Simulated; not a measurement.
# Al2, r2SCAN: a self-consistent calculation at fixed positions

Program: an electronic-structure code (development build), plane waves with its own PAW datasets. The cell is a known structure type with other elements put in, at an estimated volume. It was generated, and needn't be a real material.

## Input

Lengths are in Å, energies in eV and positions fractional. Keys for the starting density, mixing and convergence are left out.

```yaml
crystal:
  lattice:
    - [3.104908, 0.0, 0.0]
    - [1.552449, 2.68893, 0.0]
    - [0.0, 0.0, 5.040896]
  atoms:
    - { symbol: Al, position: [0.66666, 0.66667, 0.25] }
    - { symbol: Al, position: [0.33333, 0.33333, 0.75] }
kpoints:
  mp_grid: { grid: [7, 7, 4], shift: [0.0, 0.0, 0.0] }
magnetization:
  spin_polarized: false
scf:
  occupations: { method: cold, width: 0.0125 }
  lower_state_search: "off"
hamiltonian:
  pseudopotentials: { kind: paw }
  xc: r2scan
basis:
  ecutwfc: 500
```

## Result

- Free energy: -1080.2484 eV per cell, -540.1242 eV per atom (its zero depends on the PAW datasets)
- Energy extrapolated to zero smearing: -1080.2484 eV per cell
- Valence electrons: 6
- k-points at the start of the run: 24
- Spin: not polarised

Electrons near each atom are the smooth valence density's integral over a sphere (radii in Å: Al 1.40). The spheres may overlap, only waves up to 11 Å⁻¹ are summed, and the values aren't ionic charges.

| Atom | Electrons |
|---|---|
| Al 1 | 1.77 |
| Al 2 | 1.77 |

Long-wave Fourier components of the smooth valence density, as its integral over the cell times exp(-iG·r), in electrons:

| h k l | d, Å | Re | Im |
|---|---|---|---|
| 0 1 0 | 2.689 | -0.20 | 0.00 |
| 1 1 0 | 2.689 | -0.20 | 0.00 |
| 1 0 0 | 2.689 | -0.20 | 0.00 |
| 0 0 2 | 2.520 | -0.15 | 0.00 |
| 0 1 2 | 1.839 | -0.12 | 0.00 |
| 0 1 -2 | 1.839 | -0.12 | 0.00 |
| 1 1 2 | 1.839 | -0.12 | 0.00 |
| 1 1 -2 | 1.839 | -0.12 | 0.00 |
| 1 0 2 | 1.839 | -0.12 | 0.00 |
| 1 0 -2 | 1.839 | -0.12 | 0.00 |
| 1 2 0 | 1.552 | -0.18 | 0.00 |
| 1 -1 0 | 1.552 | -0.18 | 0.00 |
| 2 1 0 | 1.552 | -0.18 | 0.00 |
| 0 1 3 | 1.425 | 0.13 | 0.00 |

This state isn't known to be the ground state.
